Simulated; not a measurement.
# Cu2Na2Te2, a composed functional: a self-consistent calculation at fixed positions

Program: an electronic-structure code (development build), plane waves with its own PAW datasets. The cell is disordered. It was generated, and needn't be a real material.

## Input

Lengths are in Å, energies in eV and positions fractional. Keys for the starting density, mixing and convergence are left out.

```yaml
crystal:
  lattice:
    - [5.083404, -0.454314, 0.24389]
    - [0.247905, 5.449559, 0.601484]
    - [0.109672, 0.51991, 5.32484]
  atoms:
    - { symbol: Cu, position: [0.049107, 0.175097, 0.576979] }
    - { symbol: Cu, position: [0.041209, 0.351601, 0.059576] }
    - { symbol: Na, position: [0.843731, 0.660356, 0.595467] }
    - { symbol: Na, position: [0.530504, 0.091451, 0.28246] }
    - { symbol: Te, position: [0.019162, 0.853981, 0.048487] }
    - { symbol: Te, position: [0.50623, 0.631524, 0.072939] }
kpoints:
  mp_grid: { grid: [4, 4, 4], shift: [0.0, 0.0, 0.5] }
magnetization:
  spin_polarized: false
scf:
  occupations: { method: fermi_dirac }
  lower_state_search: "off"
hamiltonian:
  pseudopotentials: { kind: paw }
  xc: { exchange: r2scan, correlation: pbesol }
basis:
  ecutwfc: 500
```

## Result

- Free energy: -30260.1464 eV per cell, -5043.3577 eV per atom (its zero depends on the PAW datasets)
- Energy extrapolated to zero smearing: -30260.1070 eV per cell
- Valence electrons: 88
- k-points at the start of the run: 32
- Spin: not polarised

Electrons near each atom are the smooth valence density's integral over a sphere (radii in Å: Cu 1.40, Na 1.40, Te 1.40). The spheres may overlap, only waves up to 11 Å⁻¹ are summed, and the values aren't ionic charges.

| Atom | Electrons |
|---|---|
| Cu 1 | 18.24 |
| Cu 2 | 18.33 |
| Na 3 | 8.34 |
| Na 4 | 8.31 |
| Te 5 | 14.24 |
| Te 6 | 14.20 |

Long-wave Fourier components of the smooth valence density, as the integral over the cell of the density times exp(-iG·r), in electrons:

| h k l | d, Å | Re | Im |
|---|---|---|---|
| 0 1 0 | 5.363 | -1.07 | -6.83 |
| 0 0 1 | 5.224 | 16.9 | -11.3 |
| 1 0 0 | 5.094 | 29.6 | -2.66 |
| 0 1 1 | 4.208 | -12.9 | 13.3 |
| 1 -1 0 | 3.792 | 15.2 | 15.2 |
| 1 0 1 | 3.779 | -2.06 | 6.61 |
| 1 1 0 | 3.602 | -7.27 | -20.7 |
| 1 0 -1 | 3.528 | 0.89 | -17.3 |
| 0 1 -1 | 3.403 | -13.6 | 11.3 |
| 1 1 1 | 3.268 | 12.8 | 4.75 |
| 1 -1 -1 | 3.221 | -6.14 | -2.77 |
| 1 -1 1 | 2.937 | -3.02 | 16.9 |
| 1 1 -1 | 2.733 | -1.67 | 1.40 |
| 0 2 0 | 2.681 | -15.2 | -9.63 |

This state isn't known to be the ground state.
